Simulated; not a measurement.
# Te2Nb6, r2SCAN +U: a self-consistent calculation at fixed positions

Program: an electronic-structure code (development build), plane waves with its own PAW datasets. The cell is a known structure type with other elements put in, at an estimated volume. It was generated, and needn't be a real material.

## Input

Lengths are in Å, energies in eV and positions fractional. Keys for the starting density, mixing and convergence are left out.

```yaml
crystal:
  lattice:
    - [5.372016, 0.0, 0.0]
    - [0.0, 5.372016, 0.0]
    - [0.0, 0.0, 5.372016]
  atoms:
    - { symbol: Te, position: [0.0, 0.0, 0.0] }
    - { symbol: Te, position: [0.5, 0.5, 0.5] }
    - { symbol: Nb, position: [0.25, 0.0, 0.5] }
    - { symbol: Nb, position: [0.5, 0.75, 0.0] }
    - { symbol: Nb, position: [0.75, 0.0, 0.5] }
    - { symbol: Nb, position: [0.5, 0.25, 0.0] }
    - { symbol: Nb, position: [0.0, 0.5, 0.75] }
    - { symbol: Nb, position: [0.0, 0.5, 0.25] }
kpoints:
  mp_grid: { grid: [4, 4, 4], shift: [0.5, 0.5, 0.5] }
magnetization:
  spin_polarized: false
scf:
  occupations: { method: cold, width: 0.0156 }
  lower_state_search: "off"
hamiltonian:
  pseudopotentials: { kind: paw }
  xc: r2scan
  hubbard:
    projectors: all-electron-ortho-atomic
    sites: [{ species: Nb, l: d, u_eff: 2.06 }]
basis:
  ecutwfc: 500
```

## Result

- Free energy: -41358.0143 eV per cell, -5169.7518 eV per atom (its zero depends on the PAW datasets)
- Energy extrapolated to zero smearing: -41358.0143 eV per cell
- Valence electrons: 110
- k-points at the start of the run: 4
- Spin: not polarised

Electrons near each atom are the smooth valence density's integral over a sphere (radii in Å: Te 1.40, Nb 1.40). The spheres may overlap, only waves up to 11 Å⁻¹ are summed, and the values aren't ionic charges.

| Atom | Electrons |
|---|---|
| Te 1 | 14.29 |
| Te 2 | 14.29 |
| Nb 3 | 11.37 |
| Nb 4 | 11.37 |
| Nb 5 | 11.37 |
| Nb 6 | 11.37 |
| Nb 7 | 11.37 |
| Nb 8 | 11.37 |

Eigenvalues of the Hubbard occupation matrices (for one spin):

- Nb 3 4d: 0.36 0.41 0.41 0.51 0.55
- Nb 4 4d: 0.36 0.41 0.41 0.51 0.55
- Nb 5 4d: 0.36 0.41 0.41 0.51 0.55
- Nb 6 4d: 0.36 0.41 0.41 0.51 0.55
- Nb 7 4d: 0.36 0.41 0.41 0.51 0.55
- Nb 8 4d: 0.36 0.41 0.41 0.51 0.55

Long-wave Fourier components of the smooth valence density, as its integral over the cell times exp(-iG·r), in electrons:

| h k l | d, Å | Re | Im |
|---|---|---|---|
| 0 1 1 | 3.799 | 5.19 | 0.00 |
| 0 1 -1 | 3.799 | 5.19 | 0.00 |
| 1 0 1 | 3.799 | 5.19 | 0.00 |
| 1 0 -1 | 3.799 | 5.19 | 0.00 |
| 1 1 0 | 3.799 | 5.19 | 0.00 |
| 1 -1 0 | 3.799 | 5.19 | 0.00 |
| 0 0 2 | 2.686 | 29.0 | 0.00 |
| 0 2 0 | 2.686 | 29.0 | 0.00 |
| 2 0 0 | 2.686 | 29.0 | 0.00 |
| 0 1 2 | 2.402 | 20.0 | 0.00 |
| 0 1 -2 | 2.402 | 20.0 | 0.00 |
| 0 2 1 | 2.402 | -20.0 | 0.00 |
| 0 2 -1 | 2.402 | -20.0 | 0.00 |
| 1 0 2 | 2.402 | -20.0 | 0.00 |

This state isn't known to be the ground state.
